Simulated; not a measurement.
# PbTiO3, a composed functional: a self-consistent calculation at fixed positions

Program: an electronic-structure code (development build), plane waves with its own PAW datasets. The cell is strained, with displaced atoms. It was generated, and needn't be a real material.

## Input

Lengths are in Å, energies in eV and positions fractional. Keys for the starting density, mixing and convergence are left out.

```yaml
crystal:
  lattice:
    - [3.821149, -0.0511, -0.001522]
    - [-0.0511, 3.945915, 0.010864]
    - [-0.00163, 0.011634, 4.1777]
  atoms:
    - { symbol: Pb, position: [0.997089, 0.010851, 0.011389], spin: 0.0 }
    - { symbol: Ti, position: [0.542013, 0.482475, 0.565862], spin: 1.0 }
    - { symbol: O, position: [0.498096, 0.496053, 0.095891], spin: 0.0 }
    - { symbol: O, position: [0.502465, 0.008108, 0.615482], spin: 0.0 }
    - { symbol: O, position: [0.992302, 0.496487, 0.635939], spin: 0.0 }
kpoints:
  mp_grid: { grid: [3, 3, 3], shift: [0, 0, 0] }
magnetization:
  spin_polarized: true
scf:
  occupations: { method: fermi_dirac, width: 0.1076 }
hamiltonian:
  pseudopotentials: { kind: paw }
  xc: { preset: r2scan0, exx: 0.262 }
basis:
  ecutwfc: 500
```

## Result

The hybrid ran on the mesh above. Its free energy and density were then corrected to a 5×5×4 mesh, by adding the change that an r2SCAN run showed between the two meshes.

- Free energy: -16129.8968 eV per cell, -3225.9794 eV per atom (its zero depends on the PAW datasets)
- Valence electrons: 44
- k-points at the start of the run: 14
- Spin: collinear, with every site's spin moment under 0.01 μB

Electrons near each atom are the smooth valence density's integral over a sphere (radii in Å: Pb 1.40, Ti 1.40, O 0.95). The spheres may overlap, only waves up to 11 Å⁻¹ are summed, and the values aren't ionic charges.

| Atom | Electrons |
|---|---|
| Pb 1 | 11.80 |
| Ti 2 | 11.94 |
| O 3 | 5.71 |
| O 4 | 5.78 |
| O 5 | 5.84 |

Long-wave Fourier components of the smooth valence density, as the integral over the cell of the density times exp(-iG·r), in electrons:

| h k l | d, Å | Re | Im |
|---|---|---|---|
| 0 0 1 | 4.178 | -1.35 | 7.20 |
| 0 1 0 | 3.945 | -4.27 | -2.08 |
| 1 0 0 | 3.820 | -4.04 | 2.62 |
| 0 1 1 | 2.876 | 9.72 | -0.79 |
| 0 1 -1 | 2.860 | 8.78 | 1.53 |
| 1 0 -1 | 2.820 | 10.7 | -1.45 |
| 1 0 1 | 2.818 | 8.75 | -2.01 |
| 1 -1 0 | 2.781 | 8.71 | -2.23 |
| 1 1 0 | 2.709 | 8.88 | -1.20 |
| 1 -1 -1 | 2.320 | 7.83 | 8.14 |
| 1 -1 1 | 2.310 | 9.84 | -3.11 |
| 1 1 1 | 2.276 | 8.79 | -4.75 |
| 1 1 -1 | 2.269 | 7.86 | 5.96 |
| 0 0 2 | 2.089 | 9.07 | -13.9 |

This state isn't known to be the ground state. A hybrid can settle in a wrong state on a partly filled d or f shell, so these values are doubtful.
